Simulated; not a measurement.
# Na2Cu, PBE: a self-consistent calculation at fixed positions

Program: an electronic-structure code (development build), plane waves with its own PAW datasets. The cell is a known structure type with other elements put in, at an estimated volume. It was generated, and needn't be a real material.

## Input

Lengths are in Å, energies in eV and positions fractional. Keys for the starting density, mixing and convergence are left out.

```yaml
crystal:
  lattice:
    - [3.012395, 0.0, 0.0]
    - [0.0, 3.012395, 0.0]
    - [0.0, 0.0, 6.215326]
  atoms:
    - { symbol: Na, position: [0.5, 0.5, 0.295] }
    - { symbol: Na, position: [0.5, 0.5, 0.705] }
    - { symbol: Cu, position: [0.0, 0.0, 0.0] }
kpoints:
  mp_grid: { grid: [6, 6, 3], shift: [0.5, 0.5, 0.5] }
magnetization:
  spin_polarized: false
scf:
  occupations: { method: fermi_dirac }
  lower_state_search: "off"
hamiltonian:
  pseudopotentials: { kind: paw }
  xc: pbe
basis:
  ecutwfc: 420
```

## Result

- Free energy: -9596.6881 eV per cell, -3198.8960 eV per atom (its zero depends on the PAW datasets)
- Energy extrapolated to zero smearing: -9596.6726 eV per cell
- Valence electrons: 37
- k-points at the start of the run: 12
- Spin: not polarised

Electrons near each atom are the smooth valence density's integral over a sphere (radii in Å: Na 1.40, Cu 1.40). The spheres may overlap, only waves up to 11 Å⁻¹ are summed, and the values aren't ionic charges.

| Atom | Electrons |
|---|---|
| Na 1 | 8.43 |
| Na 2 | 8.43 |
| Cu 3 | 18.27 |

Long-wave Fourier components of the smooth valence density, as its integral over the cell times exp(-iG·r), in electrons:

| h k l | d, Å | Re | Im |
|---|---|---|---|
| 0 0 1 | 6.215 | 13.2 | 0.00 |
| 0 0 2 | 3.108 | 3.41 | 0.00 |
| 0 1 0 | 3.012 | 1.34 | 0.00 |
| 1 0 0 | 3.012 | 1.34 | 0.00 |
| 0 1 1 | 2.711 | 17.3 | 0.00 |
| 0 1 -1 | 2.711 | 17.3 | 0.00 |
| 1 0 1 | 2.711 | 17.3 | 0.00 |
| 1 0 -1 | 2.711 | 17.3 | 0.00 |
| 0 1 2 | 2.163 | 21.6 | 0.00 |
| 0 1 -2 | 2.163 | 21.6 | 0.00 |
| 1 0 2 | 2.163 | 21.6 | 0.00 |
| 1 0 -2 | 2.163 | 21.6 | 0.00 |
| 1 1 0 | 2.130 | 23.1 | 0.00 |
| 1 -1 0 | 2.130 | 23.1 | 0.00 |

This state isn't known to be the ground state.
